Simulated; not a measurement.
# Br4Mn2, PBE +U: a self-consistent calculation at fixed positions

Program: an electronic-structure code (development build), plane waves with its own PAW datasets. The cell is a crystal's, with a point defect. It was generated, and needn't be a real material.

## Input

Lengths are in Å, energies in eV and positions fractional. Keys for the starting density, mixing and convergence are left out.

```yaml
crystal:
  lattice:
    - [5.806189, 3.309783, -0.062754]
    - [-1.935067, 3.309212, -0.001319]
    - [-0.049775, -0.031205, 6.410436]
  atoms:
    - { symbol: Br, position: [0.98633, 0.023309, 0.007188] }
    - { symbol: Mn, position: [0.523852, 0.496311, 0.970884], spin: 4.5 }
    - { symbol: Br, position: [0.155468, 0.517535, 0.269546] }
    - { symbol: Mn, position: [0.626713, 0.052563, 0.264967], spin: -4.5 }
    - { symbol: Br, position: [0.37399, 0.95474, 0.787921] }
    - { symbol: Br, position: [0.837321, 0.47216, 0.698921] }
kpoints:
  mp_grid: { grid: [3, 5, 3], shift: [0.0, 0.0, 0.5] }
magnetization:
  spin_polarized: true
scf:
  occupations: { method: methfessel_paxton, width: 0.0329 }
  lower_state_search: "off"
hamiltonian:
  pseudopotentials: { kind: paw }
  xc: pbe
  hubbard:
    projectors: all-electron-ortho-atomic
    sites: [{ species: Mn, l: d, u_eff: 5.49 }]
total_charge: -1
basis:
  ecutwfc: 420
```

## Result

- Free energy: -18920.7977 eV per cell, -3153.4663 eV per atom (its zero depends on the PAW datasets)
- Energy extrapolated to zero smearing: -18920.7977 eV per cell
- Valence electrons: 59
- k-points at the start of the run: 23
- Spin: collinear
- Total spin moment of the cell: about 0.7 μB

Electrons near each atom are the smooth valence density's integral over a sphere (radii in Å: Br 1.40, Mn 1.40). The spheres may overlap, only waves up to 11 Å⁻¹ are summed, and the values aren't ionic charges. The spin moments are the program's own, from other spheres that don't overlap.

| Atom | Electrons | Spin moment, μB |
|---|---|---|
| Br 1 | 6.14 | 0.27 |
| Mn 2 | 14.06 | 4.30 |
| Br 3 | 6.09 | 0.20 |
| Mn 4 | 13.68 | -4.60 |
| Br 5 | 6.28 | 0.03 |
| Br 6 | 6.10 | 0.15 |

Long-wave Fourier components of the smooth valence density, as its integral over the cell times exp(-iG·r), in electrons:

| h k l | d, Å | Re | Im |
|---|---|---|---|
| 1 0 0 | 6.682 | -14.8 | 8.22 |
| 0 0 1 | 6.410 | 16.6 | -5.92 |
| 1 0 -1 | 4.669 | -12.3 | -2.77 |
| 1 0 1 | 4.583 | -4.62 | 2.54 |
| 0 1 0 | 3.833 | -0.89 | -3.69 |
| 2 0 0 | 3.341 | 10.6 | -10.2 |
| 1 -1 0 | 3.341 | -3.12 | 2.09 |
| 1 1 0 | 3.309 | 5.12 | 4.99 |
| 0 1 -1 | 3.291 | -2.47 | 8.73 |
| 0 1 1 | 3.289 | -9.46 | -8.86 |
| 0 0 2 | 3.205 | -5.89 | 5.60 |
| 2 0 -1 | 2.986 | 30.4 | -3.00 |
| 1 -1 -1 | 2.973 | 3.33 | -9.74 |
| 1 1 -1 | 2.952 | -3.38 | -7.29 |

This state isn't known to be the ground state.
